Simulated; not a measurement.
# NdSr11S12, r2SCAN: a self-consistent calculation at fixed positions

Program: an electronic-structure code (development build), plane waves with its own PAW datasets. The cell is a crystal's, with a point defect. It was generated, and needn't be a real material.

## Input

Lengths are in Å, energies in eV and positions fractional. Keys for the starting density, mixing and convergence are left out.

```yaml
crystal:
  lattice:
    - [0.0, 6.04403688, 6.04403688]
    - [6.04403688, 0.0, 6.04403688]
    - [9.06605532, 9.06605532, 0.0]
  atoms:
    - { symbol: Nd, position: [0.0, 0.0, 0.0], spin: 4.0 }
    - { symbol: Sr, position: [0.0, 0.0, 0.333333333] }
    - { symbol: Sr, position: [0.0, 0.0, 0.666666667] }
    - { symbol: Sr, position: [0.0, 0.5, 0.0] }
    - { symbol: Sr, position: [0.0, 0.5, 0.333333333] }
    - { symbol: Sr, position: [0.0, 0.5, 0.666666667] }
    - { symbol: Sr, position: [0.5, 0.0, 0.0] }
    - { symbol: Sr, position: [0.5, 0.0, 0.333333333] }
    - { symbol: Sr, position: [0.5, 0.0, 0.666666667] }
    - { symbol: Sr, position: [0.5, 0.5, 0.0] }
    - { symbol: Sr, position: [0.5, 0.5, 0.333333333] }
    - { symbol: Sr, position: [0.5, 0.5, 0.666666667] }
    - { symbol: S, position: [0.25, 0.25, 0.166666667] }
    - { symbol: S, position: [0.25, 0.25, 0.5] }
    - { symbol: S, position: [0.25, 0.25, 0.833333333] }
    - { symbol: S, position: [0.25, 0.75, 0.166666667] }
    - { symbol: S, position: [0.25, 0.75, 0.5] }
    - { symbol: S, position: [0.25, 0.75, 0.833333333] }
    - { symbol: S, position: [0.75, 0.25, 0.166666667] }
    - { symbol: S, position: [0.75, 0.25, 0.5] }
    - { symbol: S, position: [0.75, 0.25, 0.833333333] }
    - { symbol: S, position: [0.75, 0.75, 0.166666667] }
    - { symbol: S, position: [0.75, 0.75, 0.5] }
    - { symbol: S, position: [0.75, 0.75, 0.833333333] }
kpoints:
  mp_grid: { grid: [3, 3, 2], shift: [0.5, 0.5, 0.5] }
magnetization:
  spin_polarized: true
scf:
  occupations: { method: fermi_dirac }
hamiltonian:
  pseudopotentials: { kind: paw }
  xc: r2scan
basis:
  ecutwfc: 500
```

## Result

- Free energy: -57380.4327 eV per cell, -2390.8514 eV per atom (its zero depends on the PAW datasets)
- Energy extrapolated to zero smearing: -57380.3663 eV per cell
- Valence electrons: 196
- k-points at the start of the run: 9 (the crystal's symmetry wasn't imposed)
- Spin: collinear
- Total spin moment of the cell: about 3.8 μB

Electrons near each atom are the smooth valence density's integral over a sphere (radii in Å: Nd 1.40, Sr 1.40, S 1.32). The spheres may overlap, only waves up to 11 Å⁻¹ are summed, and the values aren't ionic charges. The spin moments are the program's own, from other spheres that don't overlap.

| Atom | Electrons | Spin moment, μB |
|---|---|---|
| Nd 1 | 11.52 | 3.59 |
| Sr 2 | 8.02 | 0.00 |
| Sr 3 | 8.02 | 0.00 |
| Sr 4 | 8.02 | 0.00 |
| Sr 5 | 8.02 | 0.00 |
| Sr 6 | 8.02 | 0.00 |
| Sr 7 | 8.02 | 0.00 |
| Sr 8 | 8.02 | 0.00 |
| Sr 9 | 8.02 | 0.00 |
| Sr 10 | 8.02 | 0.00 |
| Sr 11 | 8.02 | 0.00 |
| Sr 12 | 8.02 | 0.00 |
| S 13 | 5.38 | 0.00 |
| S 14 | 5.38 | 0.00 |
| S 15 | 5.39 | -0.01 |
| S 16 | 5.39 | -0.01 |
| S 17 | 5.38 | 0.00 |
| S 18 | 5.39 | -0.01 |
| S 19 | 5.39 | -0.01 |
| S 20 | 5.38 | 0.00 |
| S 21 | 5.39 | -0.01 |
| S 22 | 5.39 | -0.01 |
| S 23 | 5.38 | 0.00 |
| S 24 | 5.38 | 0.00 |

Long-wave Fourier components of the smooth valence density, as its integral over the cell times exp(-iG·r), in electrons:

| h k l | d, Å | Re | Im |
|---|---|---|---|
| 0 0 1 | 10.469 | 3.73 | 0.00 |
| 1 1 1 | 7.402 | 3.53 | 0.00 |
| 0 1 0 | 6.979 | 3.49 | 0.00 |
| 0 1 1 | 6.979 | 3.46 | 0.00 |
| 1 0 0 | 6.979 | 3.49 | 0.00 |
| 1 0 1 | 6.979 | 3.46 | 0.00 |
| 1 1 0 | 6.044 | 3.30 | 0.00 |
| 1 1 2 | 6.044 | 3.36 | 0.00 |
| 0 0 2 | 5.234 | 3.21 | 0.00 |
| 0 1 2 | 5.078 | 3.08 | 0.00 |
| 1 0 2 | 5.078 | 3.08 | 0.00 |
| 0 1 -1 | 5.078 | 3.13 | 0.00 |
| 1 0 -1 | 5.078 | 3.14 | 0.00 |
| 1 1 3 | 4.274 | 2.84 | 0.00 |

This state isn't known to be the ground state. An open f shell has many self-consistent states, and a run often ends in a higher one.
